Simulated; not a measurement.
# As8La8, r2SCAN: a self-consistent calculation at fixed positions

Program: an electronic-structure code (development build), plane waves with its own PAW datasets. The cell is a slab in vacuum. It was generated, and needn't be a real material.

## Input

Lengths are in Å, energies in eV and positions fractional. Keys for the starting density, mixing and convergence are left out.

```yaml
crystal:
  lattice:
    - [4.267908, 0.0, 0.0]
    - [-0.063037, 4.344859, 0.0]
    - [0.0, 0.0, 35.186516]
  atoms:
    - { symbol: As, position: [0.247408, 0.756674, 0.042575] }
    - { symbol: As, position: [0.756072, 0.296222, 0.130718] }
    - { symbol: As, position: [0.22262, 0.783564, 0.212091] }
    - { symbol: As, position: [0.715573, 0.324995, 0.303224] }
    - { symbol: As, position: [0.214475, 0.825543, 0.386575] }
    - { symbol: As, position: [0.705271, 0.316854, 0.475559] }
    - { symbol: As, position: [0.25656, 0.839481, 0.55963] }
    - { symbol: As, position: [0.66982, 0.335728, 0.644275] }
    - { symbol: La, position: [0.756996, 0.253825, 0.041211] }
    - { symbol: La, position: [0.240305, 0.774429, 0.12546] }
    - { symbol: La, position: [0.758695, 0.254381, 0.21507] }
    - { symbol: La, position: [0.200938, 0.773945, 0.299914] }
    - { symbol: La, position: [0.729581, 0.320059, 0.385611] }
    - { symbol: La, position: [0.223701, 0.826838, 0.471017] }
    - { symbol: La, position: [0.693595, 0.328225, 0.55973] }
    - { symbol: La, position: [0.182418, 0.853046, 0.647596] }
kpoints:
  mp_grid: { grid: [4, 4, 1], shift: [0.0, 0.0, 0.0] }
magnetization:
  spin_polarized: false
scf:
  occupations: { method: fermi_dirac }
  lower_state_search: "off"
hamiltonian:
  pseudopotentials: { kind: paw }
  xc: r2scan
basis:
  ecutwfc: 500
```

## Result

- Free energy: -89060.8540 eV per cell, -5566.3034 eV per atom (its zero depends on the PAW datasets)
- Energy extrapolated to zero smearing: -89060.8269 eV per cell
- Valence electrons: 208
- k-points at the start of the run: 10
- Spin: not polarised

Electrons near each atom are the smooth valence density's integral over a sphere (radii in Å: As 1.40, La 1.40). The spheres may overlap, only waves up to 11 Å⁻¹ are summed, and the values aren't ionic charges.

| Atom | Electrons |
|---|---|
| As 1 | 14.23 |
| As 2 | 14.26 |
| As 3 | 14.27 |
| As 4 | 14.31 |
| As 5 | 14.29 |
| As 6 | 14.27 |
| As 7 | 14.26 |
| As 8 | 14.21 |
| La 9 | 8.14 |
| La 10 | 8.20 |
| La 11 | 8.19 |
| La 12 | 8.20 |
| La 13 | 8.19 |
| La 14 | 8.18 |
| La 15 | 8.22 |
| La 16 | 8.15 |

Long-wave Fourier components of the smooth valence density, as its integral over the cell times exp(-iG·r), in electrons:

| h k l | d, Å | Re | Im |
|---|---|---|---|
| 0 0 1 | 35.187 | -44.4 | -66.4 |
| 0 0 2 | 17.593 | 17.5 | -42.6 |
| 0 0 3 | 11.729 | 7.30 | -1.64 |
| 0 0 4 | 8.797 | -14.5 | -13.4 |
| 0 0 5 | 7.037 | 4.86 | -20.0 |
| 0 0 6 | 5.864 | 11.4 | -4.68 |
| 0 0 7 | 5.027 | -10.9 | -8.84 |
| 0 0 8 | 4.398 | -1.13 | -22.0 |
| 0 1 0 | 4.345 | -2.59 | 0.35 |
| 0 1 1 | 4.312 | 2.78 | 7.61 |
| 0 1 -1 | 4.312 | -5.01 | 4.58 |
| 1 0 0 | 4.268 | -3.51 | -1.34 |
| 1 0 1 | 4.236 | 5.62 | -11.1 |
| 1 0 -1 | 4.236 | 9.30 | 2.96 |

This state isn't known to be the ground state.
